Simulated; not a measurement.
# Zn2F4Au5Eu, PBE: a self-consistent calculation at fixed positions

Program: an electronic-structure code (development build), plane waves with its own PAW datasets. The cell is a stack of two films. It was generated, and needn't be a real material.

## Input

Lengths are in Å, energies in eV and positions fractional. Keys for the starting density, mixing and convergence are left out.

```yaml
crystal:
  lattice:
    - [5.777045, -0.129165, -0.056562]
    - [2.210958, 5.193223, 0.10644]
    - [-0.071967, 0.180878, 7.21235]
  atoms:
    - { symbol: Zn, position: [0.424734, 0.951757, 0.103334] }
    - { symbol: Zn, position: [0.038337, 0.580968, 0.277381] }
    - { symbol: F, position: [0.112075, 0.272312, 0.097025] }
    - { symbol: F, position: [0.65279, 0.190585, 0.137802] }
    - { symbol: F, position: [0.724075, 0.675287, 0.098749] }
    - { symbol: F, position: [0.198425, 0.740336, 0.069103] }
    - { symbol: Au, position: [0.290422, 0.064634, 0.852237] }
    - { symbol: Au, position: [0.957754, 0.73866, 0.850428] }
    - { symbol: Eu, position: [0.600622, 0.395321, 0.84536] }
    - { symbol: Au, position: [0.116079, 0.393635, 0.549101] }
    - { symbol: Au, position: [0.604251, 0.909167, 0.550759] }
    - { symbol: Au, position: [0.125737, 0.885332, 0.54182] }
kpoints:
  mp_grid: { grid: [4, 4, 3], shift: [0.0, 0.0, 0.5] }
magnetization:
  spin_polarized: false
scf:
  occupations: { method: fermi_dirac }
  lower_state_search: "off"
hamiltonian:
  pseudopotentials: { kind: paw }
  xc: pbe
basis:
  ecutwfc: 420
```

## Result

- Free energy: -84374.9566 eV per cell, -7031.2464 eV per atom (its zero depends on the PAW datasets)
- Energy extrapolated to zero smearing: -84374.4618 eV per cell
- Valence electrons: 164
- k-points at the start of the run: 26
- Spin: not polarised

Electrons near each atom are the smooth valence density's integral over a sphere (radii in Å: Zn 1.40, F 0.96, Au 1.40, Eu 1.40). The spheres may overlap, only waves up to 11 Å⁻¹ are summed, and the values aren't ionic charges.

| Atom | Electrons |
|---|---|
| Zn 1 | 12.69 |
| Zn 2 | 11.61 |
| F 3 | 6.70 |
| F 4 | 6.65 |
| F 5 | 6.74 |
| F 6 | 6.74 |
| Au 7 | 18.37 |
| Au 8 | 17.89 |
| Eu 9 | 14.62 |
| Au 10 | 18.00 |
| Au 11 | 17.71 |
| Au 12 | 17.82 |

Long-wave Fourier components of the smooth valence density, as its integral over the cell times exp(-iG·r), in electrons:

| h k l | d, Å | Re | Im |
|---|---|---|---|
| 0 0 1 | 7.205 | 7.52 | 22.0 |
| 1 0 0 | 5.363 | 14.2 | -21.5 |
| 0 1 0 | 5.237 | 14.9 | 18.5 |
| 1 1 0 | 4.727 | -32.1 | 3.48 |
| 1 0 -1 | 4.381 | -18.1 | 7.08 |
| 0 1 1 | 4.338 | -1.56 | 4.02 |
| 1 0 1 | 4.228 | -11.9 | 3.70 |
| 0 1 -1 | 4.141 | -2.98 | -13.1 |
| 1 1 1 | 3.974 | 7.61 | -1.88 |
| 1 1 -1 | 3.932 | 6.98 | -12.0 |
| 0 0 2 | 3.602 | 22.0 | -13.6 |
| 1 -1 0 | 3.199 | -18.0 | -26.1 |
| 1 0 -2 | 3.043 | 2.49 | -16.2 |
| 0 1 2 | 3.038 | 17.5 | -4.93 |

This state isn't known to be the ground state.
